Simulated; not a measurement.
# S4ZnIn2, BLYP: a self-consistent calculation at fixed positions

Program: an electronic-structure code (development build), plane waves with its own PAW datasets. The cell matches entry 8103710 of the Crystallography Open Database, at 0.999 times its volume per atom.

## Input

Lengths are in Å, energies in eV and positions fractional. Keys for the starting density, mixing and convergence are left out.

```yaml
crystal:
  lattice:
    - [3.848078, 0.0, 0.0]
    - [-1.924039, 3.332535, 0.0]
    - [-1.924039, 1.110845, 12.347162]
  atoms:
    - { symbol: S, position: [0.459, 0.541, 0.377] }
    - { symbol: S, position: [0.294, 0.706, 0.882] }
    - { symbol: S, position: [0.872, 0.128, 0.616] }
    - { symbol: S, position: [0.04, 0.96, 0.12] }
    - { symbol: Zn, position: [0.396, 0.604, 0.188] }
    - { symbol: In, position: [0.166, 0.834, 0.498] }
    - { symbol: In, position: [0.937, 0.063, 0.811] }
kpoints:
  mp_grid: { grid: [5, 5, 2], shift: [0.0, 0.0, 0.5] }
magnetization:
  spin_polarized: false
scf:
  occupations: { method: fermi_dirac }
  lower_state_search: "off"
hamiltonian:
  pseudopotentials: { kind: paw }
  xc: blyp
basis:
  ecutwfc: 420
```

## Result

- Free energy: -18185.9961 eV per cell, -2597.9994 eV per atom (its zero depends on the PAW datasets)
- Energy extrapolated to zero smearing: -18185.9833 eV per cell
- Valence electrons: 62
- k-points at the start of the run: 15
- Spin: not polarised

Electrons near each atom are the smooth valence density's integral over a sphere (radii in Å: S 1.32, Zn 1.40, In 1.40). The spheres may overlap, only waves up to 11 Å⁻¹ are summed, and the values aren't ionic charges.

| Atom | Electrons |
|---|---|
| S 1 | 5.33 |
| S 2 | 5.48 |
| S 3 | 5.42 |
| S 4 | 5.33 |
| Zn 5 | 11.38 |
| In 6 | 11.38 |
| In 7 | 11.71 |

Long-wave Fourier components of the smooth valence density, as its integral over the cell times exp(-iG·r), in electrons:

| h k l | d, Å | Re | Im |
|---|---|---|---|
| 0 0 1 | 12.347 | -3.29 | 0.24 |
| 0 0 2 | 6.174 | -3.11 | 0.21 |
| 0 0 3 | 4.116 | -26.7 | -0.12 |
| 0 1 0 | 3.319 | 6.00 | 11.6 |
| 1 0 0 | 3.319 | 6.00 | -11.6 |
| 1 -1 -1 | 3.319 | 6.00 | 11.6 |
| 0 1 1 | 3.280 | 6.61 | 11.9 |
| 1 0 -1 | 3.280 | 6.61 | -11.9 |
| 1 -1 0 | 3.280 | 6.61 | 11.9 |
| 0 1 -1 | 3.136 | -10.0 | -16.1 |
| 1 0 1 | 3.136 | -10.0 | 16.1 |
| 1 -1 -2 | 3.136 | -10.0 | -16.1 |
| 0 0 4 | 3.087 | -2.87 | 0.85 |
| 0 1 2 | 3.039 | 4.61 | 6.86 |

This state isn't known to be the ground state.
